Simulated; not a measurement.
# Cu2Bi4S7K2, PBE: a self-consistent calculation at fixed positions

Program: an electronic-structure code (development build), plane waves with its own PAW datasets. The cell is a crystal's, with a point defect. It was generated, and needn't be a real material.

## Input

Lengths are in Å, energies in eV and positions fractional. Keys for the starting density, mixing and convergence are left out.

```yaml
crystal:
  lattice:
    - [3.907141, 0.020689, -0.002735]
    - [1.9182, -6.801744, -0.000296]
    - [0.009685, 0.002219, -13.801019]
  atoms:
    - { symbol: Cu, position: [0.15488, 0.707086, 0.518633], spin: 1.0 }
    - { symbol: Cu, position: [0.832923, 0.307846, 0.021217], spin: 1.0 }
    - { symbol: Bi, position: [0.336401, 0.243344, 0.812939] }
    - { symbol: Bi, position: [0.585211, 0.779354, 0.32014] }
    - { symbol: S, position: [0.24146, 0.491937, 0.362091] }
    - { symbol: S, position: [0.747404, 0.525337, 0.871968] }
    - { symbol: S, position: [0.245871, 0.470768, 0.630192] }
    - { symbol: S, position: [0.765657, 0.52981, 0.137444] }
    - { symbol: Bi, position: [0.662747, 0.690273, 0.701272] }
    - { symbol: Bi, position: [0.326389, 0.311903, 0.200284] }
    - { symbol: S, position: [0.974977, 0.971431, 0.76783] }
    - { symbol: S, position: [0.028255, 0.031829, 0.276142] }
    - { symbol: K, position: [0.052127, 0.793424, 0.994073] }
    - { symbol: K, position: [0.883406, 0.247108, 0.497874] }
    - { symbol: S, position: [0.548148, 0.882416, 0.513382] }
kpoints:
  mp_grid: { grid: [5, 3, 2], shift: [0.0, 0.0, 0.0] }
magnetization:
  spin_polarized: true
scf:
  occupations: { method: fermi_dirac, width: 0.0197 }
hamiltonian:
  pseudopotentials: { kind: paw }
  xc: pbe
total_charge: -1
basis:
  ecutwfc: 420
```

## Result

- Free energy: -72222.5325 eV per cell, -4814.8355 eV per atom (its zero depends on the PAW datasets)
- Energy extrapolated to zero smearing: -72222.5291 eV per cell
- Valence electrons: 159
- k-points at the start of the run: 16
- Spin: collinear, with every site's spin moment under 0.01 μB

Electrons near each atom are the smooth valence density's integral over a sphere (radii in Å: Cu 1.40, Bi 1.40, S 1.32, K 1.40). The spheres may overlap, only waves up to 11 Å⁻¹ are summed, and the values aren't ionic charges.

| Atom | Electrons |
|---|---|
| Cu 1 | 18.83 |
| Cu 2 | 18.42 |
| Bi 3 | 12.71 |
| Bi 4 | 12.77 |
| S 5 | 5.41 |
| S 6 | 5.38 |
| S 7 | 5.48 |
| S 8 | 5.50 |
| Bi 9 | 12.80 |
| Bi 10 | 12.86 |
| S 11 | 5.32 |
| S 12 | 5.39 |
| K 13 | 7.85 |
| K 14 | 7.90 |
| S 15 | 5.44 |

Long-wave Fourier components of the smooth valence density, as its integral over the cell times exp(-iG·r), in electrons:

| h k l | d, Å | Re | Im |
|---|---|---|---|
| 0 0 1 | 13.801 | -6.55 | 0.33 |
| 0 0 2 | 6.901 | 4.92 | -1.86 |
| 0 1 0 | 6.812 | -22.0 | 3.89 |
| 0 1 -1 | 6.109 | 1.10 | -36.5 |
| 0 1 1 | 6.107 | -10.0 | -37.1 |
| 0 1 -2 | 4.848 | -5.17 | -7.34 |
| 0 1 2 | 4.847 | -7.54 | 15.2 |
| 0 0 3 | 4.600 | -3.43 | 0.12 |
| 0 1 -3 | 3.813 | 5.80 | 10.8 |
| 0 1 3 | 3.812 | -6.90 | 12.3 |
| 1 0 0 | 3.766 | 8.54 | 0.00 |
| 1 1 0 | 3.745 | 1.84 | -4.01 |
| 1 0 1 | 3.635 | 3.52 | 20.6 |
| 1 0 -1 | 3.632 | 6.50 | 17.1 |

This state isn't known to be the ground state.
